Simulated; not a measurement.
# AgPd, PBE: a self-consistent calculation at fixed positions

Program: an electronic-structure code (development build), plane waves with its own PAW datasets. The cell is a known structure type with other elements put in, then strained and with its atoms displaced. It was generated, and needn't be a real material.

## Input

Lengths are in Å, energies in eV and positions fractional. Keys for the starting density, mixing and convergence are left out.

```yaml
crystal:
  lattice:
    - [0.029112, 2.439512, 2.457671]
    - [2.441238, 0.038289, 2.448494]
    - [2.464161, 2.453259, 0.015365]
  atoms:
    - { symbol: Ag, position: [0.941302, 0.015756, 0.030263] }
    - { symbol: Pd, position: [0.509636, 0.474671, 0.535433] }
kpoints:
  mp_grid: { grid: [6, 6, 6], shift: [0.5, 0.0, 0.5] }
magnetization:
  spin_polarized: false
scf:
  occupations: { method: fermi_dirac }
  lower_state_search: "off"
hamiltonian:
  pseudopotentials: { kind: paw }
  xc: pbe
basis:
  ecutwfc: 420
```

## Result

- Free energy: -14560.7983 eV per cell, -7280.3991 eV per atom (its zero depends on the PAW datasets)
- Energy extrapolated to zero smearing: -14560.7765 eV per cell
- Valence electrons: 37
- k-points at the start of the run: 108
- Spin: not polarised

Electrons near each atom are the smooth valence density's integral over a sphere (radii in Å: Ag 1.40, Pd 1.40). The spheres may overlap, only waves up to 11 Å⁻¹ are summed, and the values aren't ionic charges.

| Atom | Electrons |
|---|---|
| Ag 1 | 18.76 |
| Pd 2 | 17.84 |

Long-wave Fourier components of the smooth valence density, as its integral over the cell times exp(-iG·r), in electrons:

| h k l | d, Å | Re | Im |
|---|---|---|---|
| 1 1 1 | 2.846 | 0.99 | 2.35 |
| 0 0 1 | 2.822 | 1.00 | 0.17 |
| 1 0 0 | 2.801 | 0.16 | 4.98 |
| 0 1 0 | 2.787 | 1.02 | -2.92 |
| 1 1 0 | 2.445 | 19.7 | 3.76 |
| 0 1 1 | 2.438 | 19.6 | -3.61 |
| 1 0 1 | 2.427 | 19.5 | -0.81 |
| 1 1 2 | 1.738 | 12.2 | -2.73 |
| 2 1 1 | 1.731 | 11.7 | 1.82 |
| 1 2 1 | 1.728 | 12.4 | 0.07 |
| 1 0 -1 | 1.724 | 11.3 | 4.44 |
| 0 1 -1 | 1.714 | 11.8 | 2.72 |
| 1 -1 0 | 1.702 | 11.3 | 1.69 |
| 2 2 1 | 1.481 | 0.50 | 1.79 |

This state isn't known to be the ground state.
